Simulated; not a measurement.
# Ni4Si2O8, PBE +U: a self-consistent calculation at fixed positions

Program: an electronic-structure code (development build), plane waves with its own PAW datasets. The cell matches entry 9005830 of the Crystallography Open Database, at 1.030 times its volume per atom.

## Input

Lengths are in Å, energies in eV and positions fractional. Keys for the starting density, mixing and convergence are left out.

```yaml
crystal:
  lattice:
    - [0.0, 4.08305878, 4.08305878]
    - [4.08305878, 0.0, 4.08305878]
    - [4.08305878, 4.08305878, 0.0]
  atoms:
    - { symbol: Ni, position: [0.625, 0.625, 0.625] }
    - { symbol: Ni, position: [0.125, 0.625, 0.625] }
    - { symbol: Ni, position: [0.625, 0.625, 0.125] }
    - { symbol: Ni, position: [0.625, 0.125, 0.625] }
    - { symbol: Si, position: [0.0, 0.0, 0.0] }
    - { symbol: Si, position: [0.25, 0.25, 0.25] }
    - { symbol: O, position: [0.3678, 0.3678, 0.3678] }
    - { symbol: O, position: [0.3534, 0.8822, 0.8822] }
    - { symbol: O, position: [0.3678, 0.3678, 0.8966] }
    - { symbol: O, position: [0.8822, 0.3534, 0.8822] }
    - { symbol: O, position: [0.8966, 0.3678, 0.3678] }
    - { symbol: O, position: [0.8822, 0.8822, 0.8822] }
    - { symbol: O, position: [0.3678, 0.8966, 0.3678] }
    - { symbol: O, position: [0.8822, 0.8822, 0.3534] }
kpoints:
  mp_grid: { grid: [4, 4, 4], shift: [0.0, 0.0, 0.0] }
magnetization:
  spin_polarized: true
scf:
  occupations: { method: fermi_dirac }
hamiltonian:
  pseudopotentials: { kind: paw }
  xc: pbe
  hubbard:
    projectors: all-electron-ortho-atomic
    sites:
      - { species: Ni, l: d, u_eff: 5.88 }
      - { species: O, l: p, u_eff: 2.77 }
basis:
  ecutwfc: 420
```

## Result

- Free energy: -29160.2171 eV per cell, -2082.8727 eV per atom (its zero depends on the PAW datasets)
- Energy extrapolated to zero smearing: -29160.2171 eV per cell
- Valence electrons: 128
- k-points at the start of the run: 36 (the crystal's symmetry wasn't imposed)
- Spin: collinear
- Total spin moment of the cell: about -8.0 μB

Electrons near each atom are the smooth valence density's integral over a sphere (radii in Å: Ni 1.38, Si 1.40, O 0.95). The spheres may overlap, only waves up to 11 Å⁻¹ are summed, and the values aren't ionic charges. The spin moments are the program's own, from other spheres that don't overlap.

| Atom | Electrons | Spin moment, μB |
|---|---|---|
| Ni 1 | 17.47 | -1.75 |
| Ni 2 | 17.47 | -1.75 |
| Ni 3 | 17.47 | -1.75 |
| Ni 4 | 17.47 | -1.75 |
| Si 5 | 6.55 | -0.01 |
| Si 6 | 6.55 | -0.01 |
| O 7 | 5.86 | -0.08 |
| O 8 | 5.86 | -0.08 |
| O 9 | 5.86 | -0.08 |
| O 10 | 5.86 | -0.08 |
| O 11 | 5.86 | -0.08 |
| O 12 | 5.86 | -0.08 |
| O 13 | 5.86 | -0.08 |
| O 14 | 5.86 | -0.08 |

Long-wave Fourier components of the smooth valence density, as its integral over the cell times exp(-iG·r), in electrons:

| h k l | d, Å | Re | Im |
|---|---|---|---|
| 0 0 1 | 4.715 | -17.9 | 17.9 |
| 0 1 0 | 4.715 | -17.9 | 17.9 |
| 1 0 0 | 4.715 | -17.9 | 17.9 |
| 1 1 1 | 4.715 | -17.9 | -17.9 |
| 0 1 -1 | 2.887 | 1.75 | 0.00 |
| 1 0 -1 | 2.887 | 1.75 | 0.00 |
| 1 1 2 | 2.887 | 1.75 | 0.00 |
| 1 2 1 | 2.887 | 1.75 | 0.00 |
| 1 -1 0 | 2.887 | 1.75 | 0.00 |
| 2 1 1 | 2.887 | 1.75 | 0.00 |
| 0 1 2 | 2.462 | 18.1 | 18.1 |
| 0 2 1 | 2.462 | 18.1 | 18.1 |
| 1 0 2 | 2.462 | 18.1 | 18.1 |
| 1 1 -1 | 2.462 | 18.1 | -18.1 |

This state isn't known to be the ground state.
